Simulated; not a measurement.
# Sr2Mg2F8, PBE: a self-consistent calculation at fixed positions

Program: an electronic-structure code (development build), plane waves with its own PAW datasets. The cell is a slab in vacuum. It was generated, and needn't be a real material.

## Input

Lengths are in Å, energies in eV and positions fractional. Keys for the starting density, mixing and convergence are left out.

```yaml
crystal:
  lattice:
    - [6.667603, 0.0, 0.0]
    - [0.998677, 7.202073, 0.0]
    - [0.0, 0.0, 20.32933279]
  atoms:
    - { symbol: Sr, position: [0.673998, 0.225543, 0.56297731] }
    - { symbol: Sr, position: [0.423564, 0.674916, 0.43702269] }
    - { symbol: Mg, position: [0.161688, 0.090905, 0.54093869] }
    - { symbol: Mg, position: [0.871309, 0.819592, 0.43868717] }
    - { symbol: F, position: [0.6453, 0.306318, 0.44068741] }
    - { symbol: F, position: [0.081361, 0.64679, 0.46897685] }
    - { symbol: F, position: [0.298508, 0.862474, 0.54864293] }
    - { symbol: F, position: [0.944702, 0.034899, 0.48127945] }
    - { symbol: F, position: [0.98044, 0.333597, 0.5288141] }
    - { symbol: F, position: [0.452508, 0.528891, 0.54400401] }
    - { symbol: F, position: [0.291632, 0.14425, 0.46139504] }
    - { symbol: F, position: [0.700602, 0.774158, 0.51242841] }
kpoints:
  mp_grid: { grid: [3, 3, 1], shift: [0.5, 0.0, 0.0] }
magnetization:
  spin_polarized: false
scf:
  occupations: { method: fermi_dirac }
hamiltonian:
  pseudopotentials: { kind: paw }
  xc: pbe
basis:
  ecutwfc: 420
```

## Result

- Free energy: -17412.6815 eV per cell, -1451.0568 eV per atom (its zero depends on the PAW datasets)
- Energy extrapolated to zero smearing: -17412.6741 eV per cell
- Valence electrons: 96
- k-points at the start of the run: 5
- Spin: not polarised

Electrons near each atom are the smooth valence density's integral over a sphere (radii in Å: Sr 1.40, Mg 1.40, F 0.96). The spheres may overlap, only waves up to 11 Å⁻¹ are summed, and the values aren't ionic charges.

| Atom | Electrons |
|---|---|
| Sr 1 | 7.97 |
| Sr 2 | 7.97 |
| Mg 3 | 10.02 |
| Mg 4 | 9.62 |
| F 5 | 6.62 |
| F 6 | 6.69 |
| F 7 | 6.71 |
| F 8 | 6.75 |
| F 9 | 6.67 |
| F 10 | 6.65 |
| F 11 | 6.68 |
| F 12 | 6.67 |

Long-wave Fourier components of the smooth valence density, as the integral over the cell of the density times exp(-iG·r), in electrons:

| h k l | d, Å | Re | Im |
|---|---|---|---|
| 0 0 1 | 20.329 | -91.2 | -1.73 |
| 0 0 2 | 10.165 | 77.8 | 2.92 |
| 0 1 0 | 7.202 | 8.21 | 1.64 |
| 0 1 1 | 6.789 | -2.81 | -0.56 |
| 0 1 -1 | 6.789 | -13.3 | -2.66 |
| 0 0 3 | 6.776 | -58.3 | -3.20 |
| 1 0 0 | 6.604 | 2.53 | -1.39 |
| 1 0 1 | 6.281 | -1.15 | 0.52 |
| 1 0 -1 | 6.281 | -5.35 | 2.73 |
| 0 1 2 | 5.877 | -1.73 | -0.23 |
| 0 1 -2 | 5.877 | 17.0 | 3.28 |
| 1 0 2 | 5.538 | 1.13 | 0.01 |
| 1 0 -2 | 5.538 | 9.22 | -4.40 |
| 1 1 0 | 5.239 | 15.4 | -5.90 |

This state isn't known to be the ground state.
